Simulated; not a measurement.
# Bi3Pr2Au2, r2SCAN: a self-consistent calculation at fixed positions

Program: an electronic-structure code (development build), plane waves with its own PAW datasets. The cell is a crystal's, with a point defect. It was generated, and needn't be a real material.

## Input

Lengths are in Å, energies in eV and positions fractional. Keys for the starting density, mixing and convergence are left out.

```yaml
crystal:
  lattice:
    - [4.551039, -0.003885, -0.022443]
    - [-0.003885, 4.510491, 0.009301]
    - [-0.047904, 0.019852, 9.696451]
  atoms:
    - { symbol: Bi, position: [0.248313, 0.268056, 0.809558] }
    - { symbol: Bi, position: [0.736358, 0.742013, 0.18406] }
    - { symbol: Pr, position: [0.726237, 0.726521, 0.757128] }
    - { symbol: Pr, position: [0.241339, 0.265287, 0.233028] }
    - { symbol: Bi, position: [0.767804, 0.265101, 0.479265] }
    - { symbol: Au, position: [0.767304, 0.258848, 0.008072] }
    - { symbol: Au, position: [0.236321, 0.754405, 0.992219] }
kpoints:
  mp_grid: { grid: [4, 4, 2], shift: [0.0, 0.5, 0.5] }
magnetization:
  spin_polarized: false
scf:
  occupations: { method: fermi_dirac, width: 0.0597 }
  lower_state_search: standard
hamiltonian:
  pseudopotentials: { kind: paw }
  xc: r2scan
basis:
  ecutwfc: 500
```

## Result

- Free energy: -77458.3030 eV per cell, -11065.4719 eV per atom (its zero depends on the PAW datasets)
- Energy extrapolated to zero smearing: -77458.1772 eV per cell
- Valence electrons: 109
- k-points at the start of the run: 16
- Spin: not polarised

Electrons near each atom are the smooth valence density's integral over a sphere (radii in Å: Bi 1.40, Pr 1.40, Au 1.40). The spheres may overlap, only waves up to 11 Å⁻¹ are summed, and the values aren't ionic charges.

| Atom | Electrons |
|---|---|
| Bi 1 | 13.01 |
| Bi 2 | 13.02 |
| Pr 3 | 10.40 |
| Pr 4 | 10.43 |
| Bi 5 | 12.89 |
| Au 6 | 17.98 |
| Au 7 | 17.97 |

Long-wave Fourier components of the smooth valence density, as its integral over the cell times exp(-iG·r), in electrons:

| h k l | d, Å | Re | Im |
|---|---|---|---|
| 0 0 1 | 9.696 | 34.7 | -1.60 |
| 0 0 2 | 4.848 | 8.47 | 1.19 |
| 1 0 0 | 4.551 | 2.57 | 10.9 |
| 0 1 0 | 4.511 | -5.40 | -11.1 |
| 1 0 -1 | 4.135 | -4.93 | -9.60 |
| 1 0 1 | 4.104 | 7.58 | -11.3 |
| 0 1 1 | 4.096 | 0.47 | 9.40 |
| 0 1 -1 | 4.083 | -0.87 | 11.1 |
| 1 0 -2 | 3.334 | -6.24 | 8.14 |
| 0 1 2 | 3.309 | 11.4 | -8.33 |
| 1 0 2 | 3.302 | 15.1 | 9.38 |
| 0 1 -2 | 3.296 | -8.58 | -7.51 |
| 0 0 3 | 3.232 | -2.13 | -4.58 |
| 1 -1 0 | 3.206 | -4.30 | 1.66 |

This state isn't known to be the ground state.
